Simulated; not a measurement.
# Sr4O8Sc2, PBE: a self-consistent calculation at fixed positions

Program: an electronic-structure code (development build), plane waves with its own PAW datasets. The cell is a known structure type with other elements put in, then strained and with its atoms displaced. It was generated, and needn't be a real material.

## Input

Lengths are in Å, energies in eV and positions fractional. Keys for the starting density, mixing and convergence are left out.

```yaml
crystal:
  lattice:
    - [5.914745, -0.070417, 0.030486]
    - [-0.115093, 9.505424, 0.063862]
    - [0.017326, 0.022206, 3.369864]
  atoms:
    - { symbol: Sr, position: [0.073389, 0.318755, 0.508923] }
    - { symbol: Sr, position: [0.923923, 0.679629, 0.507865] }
    - { symbol: Sr, position: [0.573692, 0.180587, 0.504092] }
    - { symbol: Sr, position: [0.431416, 0.816286, 0.506512] }
    - { symbol: O, position: [0.359685, 0.309851, 0.996951] }
    - { symbol: O, position: [0.642546, 0.689256, 0.004848] }
    - { symbol: O, position: [0.858642, 0.191878, 0.00172] }
    - { symbol: O, position: [0.14254, 0.812636, 0.004256] }
    - { symbol: O, position: [0.223059, 0.046889, 0.495321] }
    - { symbol: O, position: [0.782606, 0.954352, 0.502846] }
    - { symbol: O, position: [0.715825, 0.44609, 0.493116] }
    - { symbol: O, position: [0.28131, 0.549671, 0.507399] }
    - { symbol: Sc, position: [0.006029, 0.003515, 0.007224] }
    - { symbol: Sc, position: [0.499274, 0.497932, 0.999819] }
kpoints:
  mp_grid: { grid: [3, 2, 5], shift: [0.5, 0.0, 0.5] }
magnetization:
  spin_polarized: false
scf:
  occupations: { method: fermi_dirac }
  lower_state_search: "off"
hamiltonian:
  pseudopotentials: { kind: paw }
  xc: pbe
basis:
  ecutwfc: 420
```

## Result

- Free energy: -23005.4502 eV per cell, -1643.2464 eV per atom (its zero depends on the PAW datasets)
- Energy extrapolated to zero smearing: -23005.2638 eV per cell
- Valence electrons: 110
- k-points at the start of the run: 16
- Spin: not polarised

Electrons near each atom are the smooth valence density's integral over a sphere (radii in Å: Sr 1.40, O 0.95, Sc 1.40). The spheres may overlap, only waves up to 11 Å⁻¹ are summed, and the values aren't ionic charges.

| Atom | Electrons |
|---|---|
| Sr 1 | 8.31 |
| Sr 2 | 8.29 |
| Sr 3 | 8.31 |
| Sr 4 | 8.29 |
| O 5 | 5.72 |
| O 6 | 5.72 |
| O 7 | 5.71 |
| O 8 | 5.70 |
| O 9 | 5.64 |
| O 10 | 5.62 |
| O 11 | 5.63 |
| O 12 | 5.63 |
| Sc 13 | 10.15 |
| Sc 14 | 10.23 |

Long-wave Fourier components of the smooth valence density, as its integral over the cell times exp(-iG·r), in electrons:

| h k l | d, Å | Re | Im |
|---|---|---|---|
| 0 1 0 | 9.503 | -0.05 | -0.59 |
| 1 0 0 | 5.913 | -0.41 | -0.08 |
| 1 -1 0 | 5.076 | 15.7 | -0.14 |
| 1 1 0 | 4.967 | 15.9 | -0.53 |
| 0 2 0 | 4.751 | 0.37 | -0.08 |
| 1 -2 0 | 3.748 | -7.17 | -0.29 |
| 1 2 0 | 3.661 | 7.38 | -1.04 |
| 0 0 1 | 3.369 | -7.67 | 0.33 |
| 0 1 1 | 3.189 | 0.02 | -0.66 |
| 0 3 0 | 3.168 | 0.88 | -0.67 |
| 0 1 -1 | 3.162 | -0.06 | 0.36 |
| 2 0 0 | 2.957 | 3.16 | -0.32 |
| 1 0 1 | 2.941 | 0.55 | -0.61 |
| 1 0 -1 | 2.914 | -0.10 | -0.17 |

This state isn't known to be the ground state.
